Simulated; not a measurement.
# Pd2Sr4O6, a composed functional: a self-consistent calculation at fixed positions

Program: an electronic-structure code (development build), plane waves with its own PAW datasets. The cell is a slab in vacuum. It was generated, and needn't be a real material.

## Input

Lengths are in Å, energies in eV and positions fractional. Keys for the starting density, mixing and convergence are left out.

```yaml
crystal:
  lattice:
    - [3.614982, 0.0, 0.0]
    - [-0.024086, -3.994816, 0.0]
    - [0.0, 0.0, 28.26056907]
  atoms:
    - { symbol: Pd, position: [0.437637, 0.946727, 0.46434921] }
    - { symbol: Pd, position: [0.937409, 0.44304, 0.69922757] }
    - { symbol: Sr, position: [0.924768, 0.430847, 0.3959803] }
    - { symbol: Sr, position: [0.426171, 0.94107, 0.62981032] }
    - { symbol: Sr, position: [0.416276, 0.933295, 0.30077243] }
    - { symbol: Sr, position: [0.92517, 0.437689, 0.5338581] }
    - { symbol: O, position: [0.936149, 0.431849, 0.30564682] }
    - { symbol: O, position: [0.422601, 0.935874, 0.53884202] }
    - { symbol: O, position: [0.424054, 0.925337, 0.39090548] }
    - { symbol: O, position: [0.939678, 0.440623, 0.62093925] }
    - { symbol: O, position: [0.428027, 0.43583, 0.46437156] }
    - { symbol: O, position: [0.937037, 0.944103, 0.69842362] }
kpoints:
  mp_grid: { grid: [5, 5, 1], shift: [0.0, 0.5, 0.0] }
magnetization:
  spin_polarized: false
scf:
  occupations: { method: fermi_dirac }
  lower_state_search: "off"
hamiltonian:
  pseudopotentials: { kind: paw }
  xc: { exchange: r2scan, correlation: pbe }
efield:
  axis: 3
  dipole_correction: true
basis:
  ecutwfc: 500
```

## Result

- Free energy: -31609.6989 eV per cell, -2634.1416 eV per atom (its zero depends on the PAW datasets)
- Energy extrapolated to zero smearing: -31609.6400 eV per cell
- Valence electrons: 112
- k-points at the start of the run: 13
- Spin: not polarised

Electrons near each atom are the smooth valence density's integral over a sphere (radii in Å: Pd 1.40, Sr 1.40, O 0.95). The spheres may overlap, only waves up to 11 Å⁻¹ are summed, and the values aren't ionic charges.

| Atom | Electrons |
|---|---|
| Pd 1 | 17.55 |
| Pd 2 | 17.25 |
| Sr 3 | 8.06 |
| Sr 4 | 8.04 |
| Sr 5 | 8.01 |
| Sr 6 | 8.06 |
| O 7 | 5.60 |
| O 8 | 5.64 |
| O 9 | 5.65 |
| O 10 | 5.61 |
| O 11 | 5.75 |
| O 12 | 5.65 |

Long-wave Fourier components of the smooth valence density, as its integral over the cell times exp(-iG·r), in electrons:

| h k l | d, Å | Re | Im |
|---|---|---|---|
| 0 0 1 | 28.261 | -75.1 | 7.41 |
| 0 0 2 | 14.130 | 7.48 | -1.42 |
| 0 0 3 | 9.420 | 18.8 | -13.4 |
| 0 0 4 | 7.065 | 5.73 | 20.6 |
| 0 0 5 | 5.652 | -27.6 | -13.6 |
| 0 0 6 | 4.710 | 11.7 | 2.87 |
| 0 0 7 | 4.037 | 15.7 | 0.02 |
| 0 1 0 | 3.995 | -0.04 | -0.52 |
| 0 1 1 | 3.955 | -1.09 | -9.87 |
| 0 1 -1 | 3.955 | -7.56 | 7.62 |
| 0 1 2 | 3.844 | 8.68 | 10.6 |
| 0 1 -2 | 3.844 | 13.6 | -3.25 |
| 0 1 3 | 3.678 | -10.8 | -2.75 |
| 0 1 -3 | 3.678 | -9.74 | -3.99 |

This state isn't known to be the ground state.
